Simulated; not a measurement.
# Br16Cd8, LDA: a self-consistent calculation at fixed positions

Program: an electronic-structure code (development build), plane waves with its own PAW datasets. The cell is strained, with displaced atoms. It was generated, and needn't be a real material.

## Input

Lengths are in Å, energies in eV and positions fractional. Keys for the starting density, mixing and convergence are left out.

```yaml
crystal:
  lattice:
    - [5.967197, 3.393518, 0.029244]
    - [-3.877219, 6.612251, 0.08788]
    - [-0.023162, 0.146556, 12.344409]
  atoms:
    - { symbol: Br, position: [0.173746, 0.26984, 0.980118] }
    - { symbol: Br, position: [0.138402, 0.759533, 0.980304] }
    - { symbol: Br, position: [0.664818, 0.979169, 0.992685] }
    - { symbol: Br, position: [0.634184, 0.486765, 0.009057] }
    - { symbol: Br, position: [0.357587, 0.488583, 0.509071] }
    - { symbol: Br, position: [0.384953, 0.007209, 0.493879] }
    - { symbol: Br, position: [0.829388, 0.260719, 0.516379] }
    - { symbol: Br, position: [0.843058, 0.74347, 0.459923] }
    - { symbol: Cd, position: [0.154861, 0.221333, 0.385799] }
    - { symbol: Cd, position: [0.14259, 0.783824, 0.377252] }
    - { symbol: Cd, position: [0.655156, 0.011403, 0.394066] }
    - { symbol: Cd, position: [0.693761, 0.471694, 0.371477] }
    - { symbol: Cd, position: [0.330628, 0.491183, 0.892069] }
    - { symbol: Cd, position: [0.325749, 0.993586, 0.88806] }
    - { symbol: Cd, position: [0.793213, 0.241994, 0.886159] }
    - { symbol: Cd, position: [0.834193, 0.729884, 0.866102] }
    - { symbol: Br, position: [0.946349, 0.976636, 0.265673] }
    - { symbol: Br, position: [0.938146, 0.48821, 0.245819] }
    - { symbol: Br, position: [0.541338, 0.747307, 0.246222] }
    - { symbol: Br, position: [0.528427, 0.260953, 0.250405] }
    - { symbol: Br, position: [0.012315, 0.998558, 0.735744] }
    - { symbol: Br, position: [0.037845, 0.472806, 0.747684] }
    - { symbol: Br, position: [0.530474, 0.799451, 0.756447] }
    - { symbol: Br, position: [0.497971, 0.221706, 0.734944] }
kpoints:
  mp_grid: { grid: [3, 3, 2], shift: [0.5, 0.5, 0.5] }
magnetization:
  spin_polarized: false
scf:
  occupations: { method: fermi_dirac }
  lower_state_search: "off"
hamiltonian:
  pseudopotentials: { kind: paw }
  xc: lda
basis:
  ecutwfc: 420
```

## Result

- Free energy: -108057.5813 eV per cell, -4502.3992 eV per atom (its zero depends on the PAW datasets)
- Energy extrapolated to zero smearing: -108057.5813 eV per cell
- Valence electrons: 272
- k-points at the start of the run: 9
- Spin: not polarised

Electrons near each atom are the smooth valence density's integral over a sphere (radii in Å: Br 1.40, Cd 1.40). The spheres may overlap, only waves up to 11 Å⁻¹ are summed, and the values aren't ionic charges.

| Atom | Electrons |
|---|---|
| Br 1 | 6.30 |
| Br 2 | 6.20 |
| Br 3 | 6.14 |
| Br 4 | 6.09 |
| Br 5 | 5.99 |
| Br 6 | 6.31 |
| Br 7 | 6.10 |
| Br 8 | 6.37 |
| Cd 9 | 18.57 |
| Cd 10 | 18.85 |
| Cd 11 | 19.07 |
| Cd 12 | 19.07 |
| Cd 13 | 18.93 |
| Cd 14 | 18.82 |
| Cd 15 | 18.66 |
| Cd 16 | 18.73 |
| Br 17 | 6.21 |
| Br 18 | 6.23 |
| Br 19 | 6.06 |
| Br 20 | 6.13 |
| Br 21 | 6.04 |
| Br 22 | 6.04 |
| Br 23 | 6.11 |
| Br 24 | 6.04 |

Long-wave Fourier components of the smooth valence density, as its integral over the cell times exp(-iG·r), in electrons:

| h k l | d, Å | Re | Im |
|---|---|---|---|
| 0 0 1 | 12.342 | -1.02 | 0.38 |
| 0 1 0 | 7.663 | 7.36 | -6.24 |
| 1 0 0 | 6.864 | -1.10 | 11.4 |
| 0 1 1 | 6.578 | -9.27 | 3.77 |
| 0 1 -1 | 6.445 | -8.62 | 4.23 |
| 0 0 2 | 6.171 | 12.1 | 144 |
| 1 0 1 | 6.021 | 2.36 | -8.29 |
| 1 0 -1 | 5.976 | -14.1 | -0.94 |
| 1 -1 0 | 5.147 | -3.87 | -14.8 |
| 1 1 0 | 5.079 | -0.39 | 1.93 |
| 0 1 2 | 4.861 | 1.67 | 0.95 |
| 1 -1 -1 | 4.765 | 8.61 | 5.41 |
| 0 1 -2 | 4.754 | 2.33 | -13.9 |
| 1 -1 1 | 4.736 | -6.56 | 1.72 |

This state isn't known to be the ground state.
